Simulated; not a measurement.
# Ag4Ga4O8, r2SCAN: a self-consistent calculation at fixed positions

Program: an electronic-structure code (development build), plane waves with its own PAW datasets. The cell is a slab in vacuum. It was generated, and needn't be a real material.

## Input

Lengths are in Å, energies in eV and positions fractional. Keys for the starting density, mixing and convergence are left out.

```yaml
crystal:
  lattice:
    - [5.490138, 0.0, 0.0]
    - [0.055338, -7.23109, 0.0]
    - [0.0, 0.0, 13.083349]
  atoms:
    - { symbol: Ag, position: [0.511024, 0.125016, 0.086217] }
    - { symbol: Ag, position: [0.999959, 0.871892, 0.124078] }
    - { symbol: Ag, position: [0.998948, 0.622002, 0.337227] }
    - { symbol: Ag, position: [0.50424, 0.368959, 0.298201] }
    - { symbol: Ga, position: [0.00636, 0.119796, 0.346382] }
    - { symbol: Ga, position: [0.499102, 0.87012, 0.289628] }
    - { symbol: Ga, position: [0.50623, 0.6282, 0.077362] }
    - { symbol: Ga, position: [0.990773, 0.370772, 0.138159] }
    - { symbol: O, position: [0.941722, 0.173889, 0.057033] }
    - { symbol: O, position: [0.432133, 0.830552, 0.160865] }
    - { symbol: O, position: [0.416211, 0.674788, 0.370908] }
    - { symbol: O, position: [0.932005, 0.325267, 0.272947] }
    - { symbol: O, position: [0.322795, 0.079533, 0.339309] }
    - { symbol: O, position: [0.829739, 0.908155, 0.303413] }
    - { symbol: O, position: [0.835581, 0.577571, 0.085973] }
    - { symbol: O, position: [0.330365, 0.410069, 0.122144] }
kpoints:
  mp_grid: { grid: [4, 3, 1], shift: [0.5, 0.5, 0.0] }
magnetization:
  spin_polarized: false
scf:
  occupations: { method: fermi_dirac }
  lower_state_search: "off"
hamiltonian:
  pseudopotentials: { kind: paw }
  xc: r2scan
basis:
  ecutwfc: 500
```

## Result

- Free energy: -50118.7766 eV per cell, -3132.4235 eV per atom (its zero depends on the PAW datasets)
- Energy extrapolated to zero smearing: -50118.7450 eV per cell
- Valence electrons: 176
- k-points at the start of the run: 6
- Spin: not polarised

Electrons near each atom are the smooth valence density's integral over a sphere (radii in Å: Ag 1.40, Ga 1.40, O 0.95). The spheres may overlap, only waves up to 11 Å⁻¹ are summed, and the values aren't ionic charges.

| Atom | Electrons |
|---|---|
| Ag 1 | 17.86 |
| Ag 2 | 17.86 |
| Ag 3 | 17.89 |
| Ag 4 | 17.86 |
| Ga 5 | 12.92 |
| Ga 6 | 13.46 |
| Ga 7 | 12.51 |
| Ga 8 | 13.35 |
| O 9 | 5.59 |
| O 10 | 5.77 |
| O 11 | 5.57 |
| O 12 | 5.76 |
| O 13 | 5.74 |
| O 14 | 5.69 |
| O 15 | 5.71 |
| O 16 | 5.65 |

Long-wave Fourier components of the smooth valence density, as the integral over the cell of the density times exp(-iG·r), in electrons:

| h k l | d, Å | Re | Im |
|---|---|---|---|
| 0 0 1 | 13.083 | 30.9 | -129 |
| 0 1 0 | 7.231 | 0.52 | -0.05 |
| 0 0 2 | 6.542 | -31.5 | -15.6 |
| 0 1 1 | 6.329 | 4.71 | -3.79 |
| 0 1 -1 | 6.329 | 3.05 | -5.07 |
| 1 0 0 | 5.490 | 0.78 | 1.22 |
| 1 0 1 | 5.062 | -6.09 | 3.90 |
| 1 0 -1 | 5.062 | -5.60 | 7.89 |
| 0 1 2 | 4.851 | 0.08 | -4.96 |
| 0 1 -2 | 4.851 | 4.88 | 3.58 |
| 1 1 0 | 4.389 | -1.23 | 1.18 |
| 0 0 3 | 4.361 | 35.0 | -39.8 |
| 1 -1 0 | 4.356 | -0.01 | -3.22 |
| 1 0 2 | 4.205 | 2.39 | 4.85 |

This state isn't known to be the ground state.
